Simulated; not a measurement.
# C6B2La2, r2SCAN: a self-consistent calculation at fixed positions

Program: an electronic-structure code (development build), plane waves with its own PAW datasets. The cell is a known structure type with other elements put in, then strained and with its atoms displaced. It was generated, and needn't be a real material.

## Input

Lengths are in Å, energies in eV and positions fractional. Keys for the starting density, mixing and convergence are left out.

```yaml
crystal:
  lattice:
    - [6.147341, -0.049823, 0.064457]
    - [-0.039903, 4.933686, 0.014482]
    - [-1.204804, 0.02144, 3.93059]
  atoms:
    - { symbol: C, position: [0.377915, 0.254867, 0.322785] }
    - { symbol: C, position: [0.615369, 0.767003, 0.687608] }
    - { symbol: B, position: [0.257056, 0.25863, 0.995718] }
    - { symbol: B, position: [0.731125, 0.746981, 0.989909] }
    - { symbol: La, position: [0.768314, 0.250567, 0.602227] }
    - { symbol: La, position: [0.215491, 0.768931, 0.368677] }
    - { symbol: C, position: [0.153367, 0.992096, 0.818748] }
    - { symbol: C, position: [0.817787, 0.513545, 0.126752] }
    - { symbol: C, position: [0.828991, 0.975466, 0.153632] }
    - { symbol: C, position: [0.18321, 0.485572, 0.874764] }
kpoints:
  mp_grid: { grid: [3, 4, 5], shift: [0.0, 0.0, 0.0] }
magnetization:
  spin_polarized: false
scf:
  occupations: { method: tetrahedron }
  lower_state_search: "off"
hamiltonian:
  pseudopotentials: { kind: paw }
  xc: r2scan
basis:
  ecutwfc: 500
```

## Result

- Free energy: -14332.7648 eV per cell, -1433.2765 eV per atom (its zero depends on the PAW datasets)
- Valence electrons: 52
- k-points at the start of the run: 31
- Spin: not polarised

Electrons near each atom are the smooth valence density's integral over a sphere (radii in Å: C 1.06, B 1.15, La 1.40). The spheres may overlap, only waves up to 11 Å⁻¹ are summed, and the values aren't ionic charges.

| Atom | Electrons |
|---|---|
| C 1 | 3.96 |
| C 2 | 4.06 |
| B 3 | 4.91 |
| B 4 | 5.35 |
| La 5 | 8.51 |
| La 6 | 8.57 |
| C 7 | 3.75 |
| C 8 | 3.97 |
| C 9 | 3.91 |
| C 10 | 4.04 |

Long-wave Fourier components of the smooth valence density, as its integral over the cell times exp(-iG·r), in electrons:

| h k l | d, Å | Re | Im |
|---|---|---|---|
| 1 0 0 | 5.896 | 3.70 | 0.20 |
| 0 1 0 | 4.933 | 0.91 | 0.60 |
| 0 0 1 | 3.943 | -0.41 | -0.34 |
| 1 0 -1 | 3.814 | 6.37 | 0.16 |
| 1 -1 0 | 3.809 | -2.21 | -0.83 |
| 1 1 0 | 3.758 | 3.36 | 0.44 |
| 0 1 1 | 3.089 | -0.15 | 1.10 |
| 0 1 -1 | 3.071 | -3.05 | 0.79 |
| 1 -1 -1 | 3.039 | 12.2 | 0.69 |
| 1 1 -1 | 2.996 | -12.2 | 0.61 |
| 2 0 0 | 2.948 | -14.8 | -1.13 |
| 1 0 1 | 2.918 | 1.33 | -0.22 |
| 2 0 -1 | 2.766 | -8.77 | -0.43 |
| 2 -1 0 | 2.546 | -5.13 | -0.79 |

This state isn't known to be the ground state.
